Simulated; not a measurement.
# In4Ni2S8, r2SCAN: a self-consistent calculation at fixed positions

Program: an electronic-structure code (development build), plane waves with its own PAW datasets. The cell matches entry 1538642 of the Crystallography Open Database, at 0.992 times its volume per atom.

## Input

Lengths are in Å, energies in eV and positions fractional. Keys for the starting density, mixing and convergence are left out.

```yaml
crystal:
  lattice:
    - [0.0, 5.246258, 5.246258]
    - [5.246258, 0.0, 5.246258]
    - [5.246258, 5.246258, 0.0]
  atoms:
    - { symbol: In, position: [0.625, 0.625, 0.625] }
    - { symbol: In, position: [0.125, 0.625, 0.625] }
    - { symbol: In, position: [0.625, 0.625, 0.125] }
    - { symbol: In, position: [0.625, 0.125, 0.625] }
    - { symbol: Ni, position: [0.0, 0.0, 0.0] }
    - { symbol: Ni, position: [0.25, 0.25, 0.25] }
    - { symbol: S, position: [0.384, 0.384, 0.384] }
    - { symbol: S, position: [0.402, 0.866, 0.866] }
    - { symbol: S, position: [0.384, 0.384, 0.848] }
    - { symbol: S, position: [0.866, 0.402, 0.866] }
    - { symbol: S, position: [0.848, 0.384, 0.384] }
    - { symbol: S, position: [0.866, 0.866, 0.866] }
    - { symbol: S, position: [0.384, 0.848, 0.384] }
    - { symbol: S, position: [0.866, 0.866, 0.402] }
kpoints:
  mp_grid: { grid: [3, 3, 3], shift: [0.0, 0.0, 0.0] }
magnetization:
  spin_polarized: false
scf:
  occupations: { method: cold, width: 0.1408 }
  lower_state_search: "off"
hamiltonian:
  pseudopotentials: { kind: paw }
  xc: r2scan
basis:
  ecutwfc: 500
```

## Result

- Free energy: -41390.2638 eV per cell, -2956.4474 eV per atom (its zero depends on the PAW datasets)
- Energy extrapolated to zero smearing: -41390.2587 eV per cell
- Valence electrons: 136
- k-points at the start of the run: 4
- Spin: not polarised

Electrons near each atom are the smooth valence density's integral over a sphere (radii in Å: In 1.40, Ni 1.38, S 1.32). The spheres may overlap, only waves up to 11 Å⁻¹ are summed, and the values aren't ionic charges.

| Atom | Electrons |
|---|---|
| In 1 | 11.59 |
| In 2 | 11.59 |
| In 3 | 11.59 |
| In 4 | 11.59 |
| Ni 5 | 17.19 |
| Ni 6 | 17.19 |
| S 7 | 5.43 |
| S 8 | 5.43 |
| S 9 | 5.43 |
| S 10 | 5.43 |
| S 11 | 5.43 |
| S 12 | 5.43 |
| S 13 | 5.43 |
| S 14 | 5.43 |

Long-wave Fourier components of the smooth valence density, as its integral over the cell times exp(-iG·r), in electrons:

| h k l | d, Å | Re | Im |
|---|---|---|---|
| 0 1 0 | 6.058 | -1.32 | 1.32 |
| 1 0 0 | 6.058 | -1.32 | 1.32 |
| 0 0 1 | 6.058 | -1.32 | 1.32 |
| 1 1 1 | 6.058 | -1.32 | -1.32 |
| 1 -1 0 | 3.710 | 29.8 | 0.00 |
| 1 2 1 | 3.710 | 29.8 | 0.00 |
| 2 1 1 | 3.710 | 29.8 | 0.00 |
| 0 1 -1 | 3.710 | 29.8 | 0.00 |
| 1 0 -1 | 3.710 | 29.8 | 0.00 |
| 1 1 2 | 3.710 | 29.8 | 0.00 |
| 1 -1 1 | 3.164 | 24.5 | -24.5 |
| 1 -1 -1 | 3.164 | 24.5 | 24.5 |
| 0 2 1 | 3.164 | 24.5 | 24.5 |
| 2 0 1 | 3.164 | 24.5 | 24.5 |

This state isn't known to be the ground state.
